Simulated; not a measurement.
# Er2Zn10, r2SCAN +U: a self-consistent calculation at fixed positions

Program: an electronic-structure code (development build), plane waves with its own PAW datasets. The cell matches entry 1524436 of the Crystallography Open Database, at 0.971 times its volume per atom.

## Input

Lengths are in Å, energies in eV and positions fractional. Keys for the starting density, mixing and convergence are left out.

```yaml
crystal:
  lattice:
    - [0.0, 9.241118, 0.0]
    - [5.335368, 0.0, 0.0]
    - [0.0, 0.0, 4.144119]
  atoms:
    - { symbol: Er, position: [0.0, 0.0, 0.0], spin: 3.0 }
    - { symbol: Er, position: [0.5, 0.5, 0.0], spin: 3.0 }
    - { symbol: Zn, position: [0.33335, 0.99995, 0.0] }
    - { symbol: Zn, position: [0.83335, 0.49995, 0.0] }
    - { symbol: Zn, position: [0.16665, 0.49995, 0.0] }
    - { symbol: Zn, position: [0.66665, 0.99995, 0.0] }
    - { symbol: Zn, position: [0.0, 0.5, 0.5] }
    - { symbol: Zn, position: [0.5, 0.0, 0.5] }
    - { symbol: Zn, position: [0.25, 0.25, 0.5] }
    - { symbol: Zn, position: [0.75, 0.75, 0.5] }
    - { symbol: Zn, position: [0.25, 0.75, 0.5] }
    - { symbol: Zn, position: [0.75, 0.25, 0.5] }
kpoints:
  mp_grid: { grid: [2, 4, 4], shift: [0.5, 0.0, 0.5] }
magnetization:
  spin_polarized: true
scf:
  occupations: { method: gaussian, width: 0.0775 }
hamiltonian:
  pseudopotentials: { kind: paw }
  xc: r2scan
  hubbard:
    projectors: all-electron-ortho-atomic
    sites: [{ species: Er, l: f, u_eff: 4.59 }]
basis:
  ecutwfc: 500
```

## Result

- Free energy: -57459.2626 eV per cell, -4788.2719 eV per atom (its zero depends on the PAW datasets)
- Energy extrapolated to zero smearing: -57459.2527 eV per cell
- Valence electrons: 164
- k-points at the start of the run: 16 (the crystal's symmetry wasn't imposed)
- Spin: collinear
- Total spin moment of the cell: about 6.6 μB

Electrons near each atom are the smooth valence density's integral over a sphere (radii in Å: Er 1.40, Zn 1.40). The spheres may overlap, only waves up to 11 Å⁻¹ are summed, and the values aren't ionic charges. The spin moments are the program's own, from other spheres that don't overlap.

| Atom | Electrons | Spin moment, μB |
|---|---|---|
| Er 1 | 19.62 | 3.09 |
| Er 2 | 19.62 | 3.09 |
| Zn 3 | 11.49 | 0.01 |
| Zn 4 | 11.49 | 0.01 |
| Zn 5 | 11.49 | 0.01 |
| Zn 6 | 11.49 | 0.01 |
| Zn 7 | 11.50 | 0.01 |
| Zn 8 | 11.50 | 0.01 |
| Zn 9 | 11.50 | 0.01 |
| Zn 10 | 11.50 | 0.01 |
| Zn 11 | 11.50 | 0.01 |
| Zn 12 | 11.50 | 0.01 |

Long-wave Fourier components of the smooth valence density, as its integral over the cell times exp(-iG·r), in electrons:

| h k l | d, Å | Re | Im |
|---|---|---|---|
| 1 1 0 | 4.621 | -5.04 | -0.01 |
| 1 -1 0 | 4.621 | -5.04 | 0.01 |
| 2 0 0 | 4.621 | -5.04 | 0.00 |
| 0 0 1 | 4.144 | 14.4 | 0.00 |
| 1 1 1 | 3.085 | 29.0 | -0.01 |
| 1 1 -1 | 3.085 | 29.0 | -0.01 |
| 1 -1 1 | 3.085 | 29.0 | 0.01 |
| 1 -1 -1 | 3.085 | 29.0 | 0.01 |
| 2 0 1 | 3.085 | 29.0 | 0.00 |
| 2 0 -1 | 3.085 | 29.0 | 0.00 |
| 0 2 0 | 2.668 | 41.8 | 0.02 |
| 3 1 0 | 2.668 | 41.9 | 0.01 |
| 3 -1 0 | 2.668 | 41.9 | -0.01 |
| 2 2 0 | 2.310 | 51.8 | -0.01 |

This state isn't known to be the ground state. An open f shell has many self-consistent states, and a run often ends in a higher one.
